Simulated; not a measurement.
# WYb, PBEsol +U with spin-orbit coupling: a self-consistent calculation at fixed positions

Program: an electronic-structure code (development build), plane waves with its own PAW datasets. The cell is a known structure type with other elements put in, at an estimated volume. It was generated, and needn't be a real material.

## Input

Lengths are in Å, energies in eV and positions fractional. Keys for the starting density, mixing and convergence are left out.

```yaml
crystal:
  lattice:
    - [3.50014178, 0.0, 0.0]
    - [-1.75007139, 3.03121799, 0.0]
    - [0.0, 0.0, 3.41680202]
  atoms:
    - { symbol: W, position: [0.0, 0.0, 0.0], spin: 1, spin_axis: [0.0, 0.0, 1.0] }
    - { symbol: Yb, position: [0.66667, 0.33333, 0.5], spin: 1, spin_axis: [0.0, 0.0, 1.0] }
kpoints:
  mp_grid: { grid: [6, 6, 5], shift: [0.0, 0.0, 0.0] }
magnetization:
  noncollinear: true
  spin_orbit: true
scf:
  occupations: { method: fermi_dirac }
hamiltonian:
  pseudopotentials: { kind: paw_fr }
  xc: pbesol
  hubbard:
    projectors: all-electron-ortho-atomic
    sites: [{ species: Yb, l: f, u_eff: 2.36 }]
basis:
  ecutwfc: 420
```

## Result

- Free energy: -23968.7556 eV per cell, -11984.3778 eV per atom (its zero depends on the PAW datasets)
- Energy extrapolated to zero smearing: -23968.7138 eV per cell
- Valence electrons: 38
- k-points at the start of the run: 30
- Spin: spinor wavefunctions, with every site's spin moment under 0.01 μB

Electrons near each atom are the smooth valence density's integral over a sphere (radii in Å: W 1.40, Yb 1.40). The spheres may overlap, only waves up to 11 Å⁻¹ are summed, and the values aren't ionic charges.

| Atom | Electrons |
|---|---|
| W 1 | 12.64 |
| Yb 2 | 22.86 |

Eigenvalues of the Hubbard occupation matrices (spin and orbital together):

- Yb 2 4f: 0.93 0.93 0.94 0.94 0.94 0.94 0.96 0.96 0.98 0.98 0.99 0.99 0.99 0.99

Long-wave Fourier components of the smooth valence density, as its integral over the cell times exp(-iG·r), in electrons:

| h k l | d, Å | Re | Im |
|---|---|---|---|
| 0 0 1 | 3.417 | -9.28 | 0.00 |
| 0 1 0 | 3.031 | -0.85 | -14.3 |
| 1 0 0 | 3.031 | -0.85 | 14.3 |
| 1 -1 0 | 3.031 | -0.85 | -14.3 |
| 0 1 1 | 2.268 | 11.6 | 11.5 |
| 0 1 -1 | 2.268 | 11.6 | 11.5 |
| 1 0 1 | 2.268 | 11.6 | -11.5 |
| 1 0 -1 | 2.268 | 11.6 | -11.5 |
| 1 -1 1 | 2.268 | 11.6 | 11.5 |
| 1 -1 -1 | 2.268 | 11.6 | 11.5 |
| 2 -1 0 | 1.750 | 13.0 | 0.00 |
| 1 1 0 | 1.750 | 13.0 | 0.00 |
| 1 -2 0 | 1.750 | 13.0 | 0.00 |
| 0 0 2 | 1.708 | 12.3 | 0.00 |

This state isn't known to be the ground state.
